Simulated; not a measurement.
# Th2Zn4, PBEsol with spin-orbit coupling: a self-consistent calculation at fixed positions

Program: an electronic-structure code (development build), plane waves with its own PAW datasets. The cell is a known structure type with other elements put in, at an estimated volume. It was generated, and needn't be a real material.

## Input

Lengths are in Å, energies in eV and positions fractional. Keys for the starting density, mixing and convergence are left out.

```yaml
crystal:
  lattice:
    - [0.0, 3.946446, 3.946446]
    - [3.946446, 0.0, 3.946446]
    - [3.946446, 3.946446, 0.0]
  atoms:
    - { symbol: Th, position: [0.0, 0.0, 0.0] }
    - { symbol: Th, position: [0.25, 0.25, 0.25] }
    - { symbol: Zn, position: [0.625, 0.625, 0.625] }
    - { symbol: Zn, position: [0.125, 0.625, 0.625] }
    - { symbol: Zn, position: [0.625, 0.625, 0.125] }
    - { symbol: Zn, position: [0.625, 0.125, 0.625] }
kpoints:
  mp_grid: { grid: [4, 4, 4], shift: [0.0, 0.0, 0.0] }
magnetization:
  noncollinear: true
  spin_orbit: true
scf:
  occupations: { method: methfessel_paxton, width: 0.0882 }
hamiltonian:
  pseudopotentials: { kind: paw_fr }
  xc: pbesol
basis:
  ecutwfc: 420
```

## Result

- Free energy: -39380.7966 eV per cell, -6563.4661 eV per atom (its zero depends on the PAW datasets)
- Energy extrapolated to zero smearing: -39380.7977 eV per cell
- Valence electrons: 72
- k-points at the start of the run: 8
- Spin: spinor wavefunctions, with every site's spin moment under 0.01 μB

Electrons near each atom are the smooth valence density's integral over a sphere (radii in Å: Th 1.40, Zn 1.40). The spheres may overlap, only waves up to 11 Å⁻¹ are summed, and the values aren't ionic charges.

| Atom | Electrons |
|---|---|
| Th 1 | 8.59 |
| Th 2 | 8.59 |
| Zn 3 | 11.28 |
| Zn 4 | 11.28 |
| Zn 5 | 11.28 |
| Zn 6 | 11.28 |

Long-wave Fourier components of the smooth valence density, as the integral over the cell of the density times exp(-iG·r), in electrons:

| h k l | d, Å | Re | Im |
|---|---|---|---|
| 0 0 1 | 4.557 | -7.25 | 7.25 |
| 0 1 0 | 4.557 | -7.25 | 7.25 |
| 1 0 0 | 4.557 | -7.25 | 7.25 |
| 1 1 1 | 4.557 | -7.25 | -7.25 |
| 0 1 -1 | 2.791 | 6.30 | 0.00 |
| 1 0 -1 | 2.791 | 6.30 | 0.00 |
| 1 1 2 | 2.791 | 6.30 | 0.00 |
| 1 2 1 | 2.791 | 6.30 | 0.00 |
| 1 -1 0 | 2.791 | 6.30 | 0.00 |
| 2 1 1 | 2.791 | 6.30 | 0.00 |
| 0 1 2 | 2.380 | 12.4 | 12.4 |
| 0 2 1 | 2.380 | 12.4 | 12.4 |
| 1 0 2 | 2.380 | 12.4 | 12.4 |
| 1 1 -1 | 2.380 | 12.4 | -12.4 |

This state isn't known to be the ground state.
